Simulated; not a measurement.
# Ni4Lu2, a composed functional: a self-consistent calculation at fixed positions

Program: an electronic-structure code (development build), plane waves with its own PAW datasets. The cell is a known structure type with other elements put in, then strained and with its atoms displaced. It was generated, and needn't be a real material.

## Input

Lengths are in Å, energies in eV and positions fractional. Keys for the starting density, mixing and convergence are left out.

```yaml
crystal:
  lattice:
    - [-1.999343, 3.192092, 3.495546]
    - [4.063941, 0.018928, 0.020764]
    - [2.029013, 3.208404, -3.493154]
  atoms:
    - { symbol: Ni, position: [0.213593, 0.172984, 0.865069] }
    - { symbol: Ni, position: [0.628741, 0.175914, 0.285633] }
    - { symbol: Ni, position: [0.8067, 0.848577, 0.132365] }
    - { symbol: Ni, position: [0.380414, 0.841807, 0.700479] }
    - { symbol: Lu, position: [0.816557, 0.555114, 0.704577] }
    - { symbol: Lu, position: [0.190899, 0.439887, 0.302322] }
kpoints:
  mp_grid: { grid: [4, 5, 4], shift: [0.5, 0.5, 0.0] }
magnetization:
  spin_polarized: false
scf:
  occupations: { method: fermi_dirac, width: 0.0161 }
  lower_state_search: "off"
hamiltonian:
  pseudopotentials: { kind: paw }
  xc: { exchange: r2scan, correlation: pbe }
basis:
  ecutwfc: 500
```

## Result

- Free energy: -52863.1774 eV per cell, -8810.5296 eV per atom (its zero depends on the PAW datasets)
- Energy extrapolated to zero smearing: -52863.1742 eV per cell
- Valence electrons: 122
- k-points at the start of the run: 40
- Spin: not polarised

Electrons near each atom are the smooth valence density's integral over a sphere (radii in Å: Ni 1.38, Lu 1.40). The spheres may overlap, only waves up to 11 Å⁻¹ are summed, and the values aren't ionic charges.

| Atom | Electrons |
|---|---|
| Ni 1 | 17.86 |
| Ni 2 | 17.83 |
| Ni 3 | 17.85 |
| Ni 4 | 17.82 |
| Lu 5 | 22.98 |
| Lu 6 | 23.01 |

Long-wave Fourier components of the smooth valence density, as its integral over the cell times exp(-iG·r), in electrons:

| h k l | d, Å | Re | Im |
|---|---|---|---|
| 1 0 0 | 4.728 | 2.70 | -0.32 |
| 0 0 1 | 4.725 | 0.16 | 0.08 |
| 0 1 0 | 3.531 | -5.17 | -2.41 |
| 1 0 -1 | 3.505 | -0.95 | 2.09 |
| 1 -1 -1 | 3.500 | -6.98 | 0.31 |
| 0 1 1 | 3.445 | -1.62 | -1.36 |
| 1 -1 0 | 3.416 | -1.12 | -0.59 |
| 1 0 1 | 3.200 | 14.4 | 0.55 |
| 1 1 0 | 2.468 | -30.5 | 1.76 |
| 0 1 -1 | 2.456 | 28.8 | -0.48 |
| 1 -1 -2 | 2.446 | 26.1 | -0.83 |
| 2 -1 -1 | 2.436 | -31.6 | 1.74 |
| 1 1 1 | 2.381 | 49.8 | -1.97 |
| 0 1 2 | 2.371 | 47.5 | -1.74 |

This state isn't known to be the ground state.
